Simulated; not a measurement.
# Pr7Hg7, r2SCAN: a self-consistent calculation at fixed positions

Program: an electronic-structure code (development build), plane waves with its own PAW datasets. The cell is a slab in vacuum. It was generated, and needn't be a real material.

## Input

Lengths are in Å, energies in eV and positions fractional. Keys for the starting density, mixing and convergence are left out.

```yaml
crystal:
  lattice:
    - [3.813543, 0.0, 0.0]
    - [-0.009203, 5.455727, 0.0]
    - [0.0, 0.0, 27.807599]
  atoms:
    - { symbol: Pr, position: [0.433678, 0.252381, 0.033186] }
    - { symbol: Pr, position: [0.545099, 0.700049, 0.129252] }
    - { symbol: Pr, position: [0.509281, 0.224926, 0.238655] }
    - { symbol: Pr, position: [0.519428, 0.743332, 0.332995] }
    - { symbol: Pr, position: [0.691427, 0.248076, 0.437533] }
    - { symbol: Pr, position: [0.46545, 0.709286, 0.524896] }
    - { symbol: Pr, position: [0.686054, 0.263766, 0.632374] }
    - { symbol: Hg, position: [0.049808, 0.816801, 0.046365] }
    - { symbol: Hg, position: [0.012852, 0.177775, 0.15636] }
    - { symbol: Hg, position: [0.95915, 0.717711, 0.240254] }
    - { symbol: Hg, position: [0.092007, 0.238311, 0.327468] }
    - { symbol: Hg, position: [0.082719, 0.710895, 0.433499] }
    - { symbol: Hg, position: [0.080158, 0.206714, 0.523866] }
    - { symbol: Hg, position: [0.087121, 0.708042, 0.628801] }
kpoints:
  mp_grid: { grid: [5, 4, 1], shift: [0.0, 0.5, 0.0] }
magnetization:
  spin_polarized: false
scf:
  occupations: { method: fermi_dirac, width: 0.0541 }
hamiltonian:
  pseudopotentials: { kind: paw }
  xc: r2scan
basis:
  ecutwfc: 500
```

## Result

- Free energy: -145427.6978 eV per cell, -10387.6927 eV per atom (its zero depends on the PAW datasets)
- Energy extrapolated to zero smearing: -145427.2088 eV per cell
- Valence electrons: 231
- k-points at the start of the run: 10
- Spin: not polarised

Electrons near each atom are the smooth valence density's integral over a sphere (radii in Å: Pr 1.40, Hg 1.40). The spheres may overlap, only waves up to 11 Å⁻¹ are summed, and the values aren't ionic charges.

| Atom | Electrons |
|---|---|
| Pr 1 | 10.39 |
| Pr 2 | 10.37 |
| Pr 3 | 10.44 |
| Pr 4 | 10.37 |
| Pr 5 | 10.42 |
| Pr 6 | 10.40 |
| Pr 7 | 10.36 |
| Hg 8 | 18.74 |
| Hg 9 | 18.69 |
| Hg 10 | 18.68 |
| Hg 11 | 18.71 |
| Hg 12 | 18.75 |
| Hg 13 | 18.74 |
| Hg 14 | 18.65 |

Long-wave Fourier components of the smooth valence density, as its integral over the cell times exp(-iG·r), in electrons:

| h k l | d, Å | Re | Im |
|---|---|---|---|
| 0 0 1 | 27.808 | -46.9 | -79.7 |
| 0 0 2 | 13.904 | 20.9 | -41.7 |
| 0 0 3 | 9.269 | 4.42 | 3.77 |
| 0 0 4 | 6.952 | 0.08 | -13.6 |
| 0 0 5 | 5.561 | 5.34 | -32.5 |
| 0 1 0 | 5.456 | 3.13 | 6.67 |
| 0 1 1 | 5.354 | 9.23 | -3.91 |
| 0 1 -1 | 5.354 | 17.7 | 9.67 |
| 0 1 2 | 5.079 | 9.63 | -0.42 |
| 0 1 -2 | 5.079 | -1.45 | 9.82 |
| 0 1 3 | 4.702 | 4.08 | 7.23 |
| 0 1 -3 | 4.702 | -12.5 | 17.3 |
| 0 0 6 | 4.635 | 18.4 | 5.27 |
| 0 1 4 | 4.292 | 1.32 | -11.0 |

This state isn't known to be the ground state.
